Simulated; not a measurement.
# AgCrSe2, r2SCANh: a self-consistent calculation at fixed positions

Program: an electronic-structure code (development build), plane waves with its own PAW datasets. The cell is strained, with displaced atoms. It was generated, and needn't be a real material.

## Input

Lengths are in Å, energies in eV and positions fractional. Keys for the starting density, mixing and convergence are left out.

```yaml
crystal:
  lattice:
    - [1.933136, 3.080173, -0.024535]
    - [-1.849049, 3.031625, 0.06251]
    - [-2.044267, 1.036467, 7.125141]
  atoms:
    - { symbol: Ag, position: [0.136884, 0.701924, 0.464264] }
    - { symbol: Cr, position: [0.005636, 0.987286, 0.012237] }
    - { symbol: Se, position: [0.268755, 0.447804, 0.810059] }
    - { symbol: Se, position: [0.745002, 0.515586, 0.213132] }
kpoints:
  mp_grid: { grid: [3, 4, 2], shift: [0, 0, 0] }
magnetization:
  spin_polarized: false
scf:
  occupations: { method: cold, width: 0.0119 }
hamiltonian:
  pseudopotentials: { kind: paw }
  xc: r2scanh
basis:
  ecutwfc: 500
```

## Result

The hybrid ran on the mesh above. Its free energy and density were then corrected to a 6×6×3 mesh, by adding the change that an r2SCAN run showed between the two meshes.

- Free energy: -21940.8898 eV per cell, -5485.2224 eV per atom (its zero depends on the PAW datasets)
- Valence electrons: 65
- k-points at the start of the run: 14
- Spin: not polarised

Electrons near each atom are the smooth valence density's integral over a sphere (radii in Å: Ag 1.40, Cr 1.40, Se 1.40). The spheres may overlap, only waves up to 11 Å⁻¹ are summed, and the values aren't ionic charges.

| Atom | Electrons |
|---|---|
| Ag 1 | 18.05 |
| Cr 2 | 13.30 |
| Se 3 | 15.17 |
| Se 4 | 15.20 |

Long-wave Fourier components of the smooth valence density, as its integral over the cell times exp(-iG·r), in electrons:

| h k l | d, Å | Re | Im |
|---|---|---|---|
| 0 0 1 | 7.069 | 4.59 | -5.48 |
| 0 0 2 | 3.535 | 3.33 | 7.36 |
| 1 0 0 | 3.199 | 16.7 | -10.3 |
| 0 1 1 | 3.162 | 14.1 | -11.4 |
| 1 0 -1 | 3.139 | -18.3 | 11.3 |
| 1 1 0 | 3.018 | 13.1 | 11.0 |
| 0 1 0 | 3.004 | -15.7 | 10.4 |
| 1 1 1 | 2.946 | -16.1 | -12.1 |
| 0 1 2 | 2.781 | 19.7 | 7.51 |
| 1 0 1 | 2.732 | 18.0 | 3.83 |
| 1 1 -1 | 2.632 | 18.1 | -4.49 |
| 1 0 -2 | 2.624 | 1.39 | -11.0 |
| 1 1 2 | 2.494 | 0.66 | 10.6 |
| 0 1 -1 | 2.487 | -0.40 | -11.3 |

This state isn't known to be the ground state.
